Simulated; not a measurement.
# Sn2As2Ca2, PBEsol with spin-orbit coupling: a self-consistent calculation at fixed positions

Program: an electronic-structure code (development build), plane waves with its own PAW datasets. The cell is a known structure type with other elements put in, then strained and with its atoms displaced. It was generated, and needn't be a real material.

## Input

Lengths are in Å, energies in eV and positions fractional. Keys for the starting density, mixing and convergence are left out.

```yaml
crystal:
  lattice:
    - [2.172019, 3.667575, 0.082519]
    - [-2.102518, 3.627448, 0.016089]
    - [0.194675, 0.166838, 11.538963]
  atoms:
    - { symbol: Sn, position: [0.012113, 0.988762, 0.350886] }
    - { symbol: Sn, position: [0.972237, 0.014409, 0.858214] }
    - { symbol: As, position: [0.368882, 0.326242, 0.477966] }
    - { symbol: As, position: [0.659496, 0.69165, 0.97621] }
    - { symbol: Ca, position: [0.655143, 0.654515, 0.645373] }
    - { symbol: Ca, position: [0.318835, 0.34049, 0.146293] }
kpoints:
  mp_grid: { grid: [5, 5, 2], shift: [0.5, 0.5, 0.5] }
magnetization:
  noncollinear: true
  spin_orbit: true
scf:
  occupations: { method: fermi_dirac, width: 0.0614 }
hamiltonian:
  pseudopotentials: { kind: paw_fr }
  xc: pbesol
basis:
  ecutwfc: 420
```

## Result

- Free energy: -25120.1919 eV per cell, -4186.6986 eV per atom (its zero depends on the PAW datasets)
- Energy extrapolated to zero smearing: -25120.1641 eV per cell
- Valence electrons: 78
- k-points at the start of the run: 25
- Spin: spinor wavefunctions, with every site's spin moment under 0.01 μB

Electrons near each atom are the smooth valence density's integral over a sphere (radii in Å: Sn 1.40, As 1.40, Ca 1.40). The spheres may overlap, only waves up to 11 Å⁻¹ are summed, and the values aren't ionic charges.

| Atom | Electrons |
|---|---|
| Sn 1 | 12.15 |
| Sn 2 | 12.19 |
| As 3 | 13.98 |
| As 4 | 14.02 |
| Ca 5 | 8.35 |
| Ca 6 | 8.36 |

Long-wave Fourier components of the smooth valence density, as its integral over the cell times exp(-iG·r), in electrons:

| h k l | d, Å | Re | Im |
|---|---|---|---|
| 0 0 1 | 11.531 | 0.41 | -0.26 |
| 0 0 2 | 5.766 | 15.2 | 14.6 |
| 0 0 3 | 3.844 | 0.30 | 1.71 |
| 1 0 0 | 3.716 | -1.37 | 1.62 |
| 0 1 0 | 3.657 | 2.46 | 0.24 |
| 1 1 0 | 3.646 | 2.48 | 1.67 |
| 1 0 1 | 3.581 | -10.6 | 11.3 |
| 1 1 1 | 3.504 | 7.66 | -11.7 |
| 0 1 -1 | 3.500 | 11.5 | 13.0 |
| 1 0 -1 | 3.494 | 15.2 | 13.0 |
| 0 1 1 | 3.473 | -8.25 | 12.4 |
| 1 1 -1 | 3.449 | -13.8 | -12.0 |
| 1 0 2 | 3.185 | -16.9 | 19.4 |
| 1 1 2 | 3.121 | -13.5 | 19.8 |

This state isn't known to be the ground state.
